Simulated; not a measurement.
# Co2S2C, r2SCAN0: a self-consistent calculation at fixed positions

Program: an electronic-structure code (development build), plane waves with its own PAW datasets. The cell is a known structure type with other elements put in, at an estimated volume. It was generated, and needn't be a real material.

## Input

Lengths are in Å, energies in eV and positions fractional. Keys for the starting density, mixing and convergence are left out.

```yaml
crystal:
  lattice:
    - [1.558839, 2.699982, 0.0]
    - [-1.558839, 2.699982, 0.0]
    - [0.0, -1.799988, 8.083043]
  atoms:
    - { symbol: Co, position: [0.374, 0.374, 0.122], spin: 3.0 }
    - { symbol: Co, position: [0.626, 0.626, 0.878], spin: 3.0 }
    - { symbol: S, position: [0.23, 0.23, 0.69] }
    - { symbol: S, position: [0.77, 0.77, 0.31] }
    - { symbol: C, position: [0.0, 0.0, 0.0] }
kpoints:
  mp_grid: { grid: [7, 7, 3], shift: [0, 0, 0] }
magnetization:
  spin_polarized: true
scf:
  occupations: { method: fermi_dirac }
hamiltonian:
  pseudopotentials: { kind: paw }
  xc: r2scan0
basis:
  ecutwfc: 500
```

## Result

- Free energy: -12317.8401 eV per cell, -2463.5680 eV per atom (its zero depends on the PAW datasets)
- Energy extrapolated to zero smearing: -12317.8320 eV per cell
- Valence electrons: 50
- k-points at the start of the run: 44
- Spin: collinear
- Total spin moment of the cell: about 2.5 μB

Electrons near each atom are the smooth valence density's integral over a sphere (radii in Å: Co 1.39, S 1.32, C 1.06). The spheres may overlap, only waves up to 11 Å⁻¹ are summed, and the values aren't ionic charges. The spin moments are the program's own, from other spheres that don't overlap.

| Atom | Electrons | Spin moment, μB |
|---|---|---|
| Co 1 | 17.13 | 1.89 |
| Co 2 | 17.13 | 1.90 |
| S 3 | 5.23 | -0.31 |
| S 4 | 5.23 | -0.30 |
| C 5 | 3.78 | -0.49 |

Long-wave Fourier components of the smooth valence density, as its integral over the cell times exp(-iG·r), in electrons:

| h k l | d, Å | Re | Im |
|---|---|---|---|
| 0 0 1 | 8.083 | 23.0 | 0.00 |
| 0 0 2 | 4.042 | -1.45 | 0.00 |
| 0 0 3 | 2.694 | -9.99 | 0.00 |
| 0 1 0 | 2.683 | -14.0 | 0.00 |
| 1 0 0 | 2.683 | -14.0 | 0.00 |
| 1 1 -1 | 2.683 | -14.0 | 0.01 |
| 0 1 -1 | 2.635 | -2.18 | -0.01 |
| 1 0 -1 | 2.635 | -2.18 | -0.01 |
| 1 1 0 | 2.635 | -2.19 | -0.02 |
| 0 1 1 | 2.466 | -17.6 | 0.00 |
| 1 0 1 | 2.466 | -17.5 | 0.00 |
| 1 1 -2 | 2.466 | -17.6 | 0.00 |
| 0 1 -2 | 2.359 | 18.2 | -0.01 |
| 1 0 -2 | 2.359 | 18.2 | -0.03 |

This state isn't known to be the ground state. A hybrid can settle in a wrong state on a partly filled d or f shell, so these values are doubtful.
